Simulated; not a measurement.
# Na2Sr2S4, PBE: a self-consistent calculation at fixed positions

Program: an electronic-structure code (development build), plane waves with its own PAW datasets. The cell is disordered. It was generated, and needn't be a real material.

## Input

Lengths are in Å, energies in eV and positions fractional. Keys for the starting density, mixing and convergence are left out.

```yaml
crystal:
  lattice:
    - [5.913011, -0.05701, -0.316441]
    - [-1.001039, 5.945361, 0.13211]
    - [0.045307, 1.2748, 4.689871]
  atoms:
    - { symbol: Na, position: [0.328846, 0.178372, 0.597988] }
    - { symbol: Na, position: [0.539736, 0.421981, 0.02641] }
    - { symbol: Sr, position: [0.966212, 0.990003, 0.18462] }
    - { symbol: Sr, position: [0.861499, 0.35623, 0.563373] }
    - { symbol: S, position: [0.60378, 0.704317, 0.517875] }
    - { symbol: S, position: [0.4303, 0.972318, 0.224171] }
    - { symbol: S, position: [0.24396, 0.66051, 0.672391] }
    - { symbol: S, position: [0.580008, 0.875279, 0.868227] }
kpoints:
  mp_grid: { grid: [3, 3, 4], shift: [0.5, 0.0, 0.5] }
magnetization:
  spin_polarized: false
scf:
  occupations: { method: fermi_dirac, width: 0.0636 }
  lower_state_search: "off"
hamiltonian:
  pseudopotentials: { kind: paw }
  xc: pbe
total_charge: 1
basis:
  ecutwfc: 420
```

## Result

- Free energy: -13677.4477 eV per cell, -1709.6810 eV per atom (its zero depends on the PAW datasets)
- Energy extrapolated to zero smearing: -13677.4264 eV per cell
- Valence electrons: 61
- k-points at the start of the run: 18
- Spin: not polarised

Electrons near each atom are the smooth valence density's integral over a sphere (radii in Å: Na 1.40, Sr 1.40, S 1.32). The spheres may overlap, only waves up to 11 Å⁻¹ are summed, and the values aren't ionic charges.

| Atom | Electrons |
|---|---|
| Na 1 | 8.43 |
| Na 2 | 8.52 |
| Sr 3 | 8.15 |
| Sr 4 | 8.14 |
| S 5 | 5.65 |
| S 6 | 5.54 |
| S 7 | 5.35 |
| S 8 | 5.54 |

Long-wave Fourier components of the smooth valence density, as its integral over the cell times exp(-iG·r), in electrons:

| h k l | d, Å | Re | Im |
|---|---|---|---|
| 1 0 0 | 5.829 | -11.4 | 0.78 |
| 0 1 0 | 5.707 | 3.49 | -3.51 |
| 0 0 1 | 4.668 | -4.80 | 2.87 |
| 1 -1 0 | 4.478 | 4.53 | -2.75 |
| 0 1 1 | 4.228 | 2.60 | -4.87 |
| 1 1 0 | 3.769 | 1.78 | -6.04 |
| 1 0 1 | 3.652 | -1.81 | -0.06 |
| 1 -1 -1 | 3.641 | 8.61 | 5.14 |
| 1 0 -1 | 3.636 | -8.60 | 7.49 |
| 1 1 1 | 3.239 | 11.7 | 0.74 |
| 0 1 -1 | 3.207 | -1.40 | 9.09 |
| 1 -1 1 | 2.936 | 5.01 | -4.56 |
| 2 0 0 | 2.914 | 6.21 | 5.62 |
| 0 2 0 | 2.854 | 2.48 | 4.61 |

This state isn't known to be the ground state.
